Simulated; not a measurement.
# Au4Cl16Cs4, a composed functional: a self-consistent calculation at fixed positions

Program: an electronic-structure code (development build), plane waves with its own PAW datasets. The cell is a crystal's, with a point defect. It was generated, and needn't be a real material.

## Input

Lengths are in Å, energies in eV and positions fractional. Keys for the starting density, mixing and convergence are left out.

```yaml
crystal:
  lattice:
    - [6.321487, 8.736463, 0.091019]
    - [6.114823, -2.766714, 0.122889]
    - [1.856518, 0.061865, -9.473582]
  atoms:
    - { symbol: Au, position: [0.996284, 0.497281, 0.502507] }
    - { symbol: Cl, position: [0.495423, 0.993608, 0.493268] }
    - { symbol: Au, position: [0.247544, 0.251906, 0.003986] }
    - { symbol: Au, position: [0.748231, 0.739957, 0.004352] }
    - { symbol: Cs, position: [0.117597, 0.896806, 0.739547] }
    - { symbol: Cs, position: [0.613642, 0.390838, 0.750013] }
    - { symbol: Cs, position: [0.382069, 0.620995, 0.253545] }
    - { symbol: Cs, position: [0.883789, 0.106852, 0.248545] }
    - { symbol: Cl, position: [0.396853, 0.726863, 0.57105] }
    - { symbol: Cl, position: [0.898765, 0.212098, 0.568103] }
    - { symbol: Au, position: [0.34222, 0.543872, 0.929645] }
    - { symbol: Cl, position: [0.838503, 0.018677, 0.934836] }
    - { symbol: Cl, position: [0.10223, 0.779708, 0.43243] }
    - { symbol: Cl, position: [0.605942, 0.275414, 0.424371] }
    - { symbol: Cl, position: [0.167277, 0.963721, 0.072291] }
    - { symbol: Cl, position: [0.666595, 0.444001, 0.070254] }
    - { symbol: Cl, position: [0.361373, 0.176616, 0.648326] }
    - { symbol: Cl, position: [0.863962, 0.682351, 0.641726] }
    - { symbol: Cl, position: [0.091514, 0.362497, 0.859102] }
    - { symbol: Cl, position: [0.588911, 0.876469, 0.856066] }
    - { symbol: Cl, position: [0.141699, 0.317073, 0.363169] }
    - { symbol: Cl, position: [0.631213, 0.840685, 0.346908] }
    - { symbol: Cl, position: [0.404202, 0.124477, 0.148238] }
    - { symbol: Cl, position: [0.911268, 0.627445, 0.14641] }
kpoints:
  mp_grid: { grid: [2, 3, 2], shift: [0.0, 0.0, 0.0] }
magnetization:
  spin_polarized: false
scf:
  occupations: { method: fermi_dirac, width: 0.0103 }
  lower_state_search: "off"
hamiltonian:
  pseudopotentials: { kind: paw }
  xc: { exchange: b88, correlation: pbe }
basis:
  ecutwfc: 420
```

## Result

- Free energy: -92886.0596 eV per cell, -3870.2525 eV per atom (its zero depends on the PAW datasets)
- Energy extrapolated to zero smearing: -92886.0596 eV per cell
- Valence electrons: 224
- k-points at the start of the run: 8
- Spin: not polarised

Electrons near each atom are the smooth valence density's integral over a sphere (radii in Å: Au 1.40, Cl 1.28, Cs 1.40). The spheres may overlap, only waves up to 11 Å⁻¹ are summed, and the values aren't ionic charges.

| Atom | Electrons |
|---|---|
| Au 1 | 18.08 |
| Cl 2 | 6.20 |
| Au 3 | 18.23 |
| Au 4 | 18.03 |
| Cs 5 | 6.72 |
| Cs 6 | 6.72 |
| Cs 7 | 6.72 |
| Cs 8 | 6.72 |
| Cl 9 | 6.16 |
| Cl 10 | 6.23 |
| Au 11 | 17.88 |
| Cl 12 | 6.28 |
| Cl 13 | 6.21 |
| Cl 14 | 6.13 |
| Cl 15 | 6.31 |
| Cl 16 | 6.25 |
| Cl 17 | 6.16 |
| Cl 18 | 6.33 |
| Cl 19 | 6.28 |
| Cl 20 | 6.22 |
| Cl 21 | 6.28 |
| Cl 22 | 6.21 |
| Cl 23 | 6.27 |
| Cl 24 | 6.23 |

Long-wave Fourier components of the smooth valence density, as its integral over the cell times exp(-iG·r), in electrons:

| h k l | d, Å | Re | Im |
|---|---|---|---|
| 1 0 0 | 10.531 | 5.15 | -10.3 |
| 0 0 1 | 9.506 | 21.4 | 3.29 |
| 1 0 1 | 7.360 | -12.8 | -9.93 |
| 1 0 -1 | 6.787 | -21.5 | -5.81 |
| 0 1 0 | 6.516 | -19.6 | 2.62 |
| 1 1 0 | 6.071 | -32.5 | 4.85 |
| 0 1 1 | 5.752 | -1.66 | -2.97 |
| 1 1 1 | 5.575 | -6.99 | 9.95 |
| 2 0 0 | 5.265 | -10.5 | 10.3 |
| 1 -1 0 | 5.129 | 18.0 | 9.30 |
| 0 1 -1 | 5.062 | 1.05 | 7.72 |
| 2 0 1 | 4.773 | -61.2 | 7.02 |
| 1 1 -1 | 4.755 | -2.03 | 1.76 |
| 0 0 2 | 4.753 | 51.7 | 5.54 |

This state isn't known to be the ground state.
